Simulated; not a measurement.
# Cs4Cl4, HSE06: a self-consistent calculation at fixed positions

Program: an electronic-structure code (development build), plane waves with its own PAW datasets. The cell is strained, with displaced atoms. It was generated, and needn't be a real material.

## Input

Lengths are in Å, energies in eV and positions fractional. Keys for the starting density, mixing and convergence are left out.

```yaml
crystal:
  lattice:
    - [-3.414005, 7.247595, 3.413601]
    - [3.484562, -3.779089, 7.208343]
    - [3.410067, 3.638381, -0.033106]
  atoms:
    - { symbol: Cs, position: [0.9889, 0.997591, 0.002772] }
    - { symbol: Cs, position: [0.988452, 0.50087, 0.511241] }
    - { symbol: Cs, position: [0.497183, 0.736325, 0.756919] }
    - { symbol: Cs, position: [0.483814, 0.25133, 0.276531] }
    - { symbol: Cl, position: [0.254284, 0.372224, 0.87442] }
    - { symbol: Cl, position: [0.251714, 0.890807, 0.384879] }
    - { symbol: Cl, position: [0.74665, 0.128596, 0.658228] }
    - { symbol: Cl, position: [0.754121, 0.626046, 0.121984] }
kpoints:
  mp_grid: { grid: [2, 1, 3], shift: [0, 0, 0] }
magnetization:
  spin_polarized: false
scf:
  occupations: { method: methfessel_paxton, width: 0.0241 }
hamiltonian:
  pseudopotentials: { kind: paw }
  xc: hse06
basis:
  ecutwfc: 420
```

## Result

The hybrid ran on the mesh above. Its free energy and density were then corrected to a 3×2×4 mesh, by adding the change that a PBE run showed between the two meshes.

- Free energy: -27039.6858 eV per cell, -3379.9607 eV per atom (its zero depends on the PAW datasets)
- Valence electrons: 64
- k-points at the start of the run: 4
- Spin: not polarised

Electrons near each atom are the smooth valence density's integral over a sphere (radii in Å: Cs 1.40, Cl 1.28). The spheres may overlap, only waves up to 11 Å⁻¹ are summed, and the values aren't ionic charges.

| Atom | Electrons |
|---|---|
| Cs 1 | 6.69 |
| Cs 2 | 6.69 |
| Cs 3 | 6.69 |
| Cs 4 | 6.70 |
| Cl 5 | 6.23 |
| Cl 6 | 6.22 |
| Cl 7 | 6.22 |
| Cl 8 | 6.23 |

Long-wave Fourier components of the smooth valence density, as its integral over the cell times exp(-iG·r), in electrons:

| h k l | d, Å | Re | Im |
|---|---|---|---|
| 0 1 0 | 8.690 | -0.23 | -0.55 |
| 1 0 0 | 8.058 | -0.22 | 0.17 |
| 1 -1 0 | 6.545 | 1.54 | -1.01 |
| 1 1 0 | 5.428 | -0.50 | -0.13 |
| 1 0 1 | 4.816 | -0.23 | 1.25 |
| 0 0 1 | 4.695 | 0.07 | 1.42 |
| 1 -1 1 | 4.388 | -0.77 | 1.16 |
| 0 2 0 | 4.345 | 0.62 | -0.78 |
| 0 1 1 | 4.162 | 0.46 | 0.19 |
| 1 -2 0 | 4.160 | -0.83 | -0.48 |
| 0 1 -1 | 4.101 | -0.90 | 1.16 |
| 1 1 1 | 4.056 | -0.77 | 2.24 |
| 2 0 0 | 4.029 | -1.12 | 2.88 |
| 2 -1 0 | 3.945 | -1.32 | -1.09 |

This state isn't known to be the ground state.
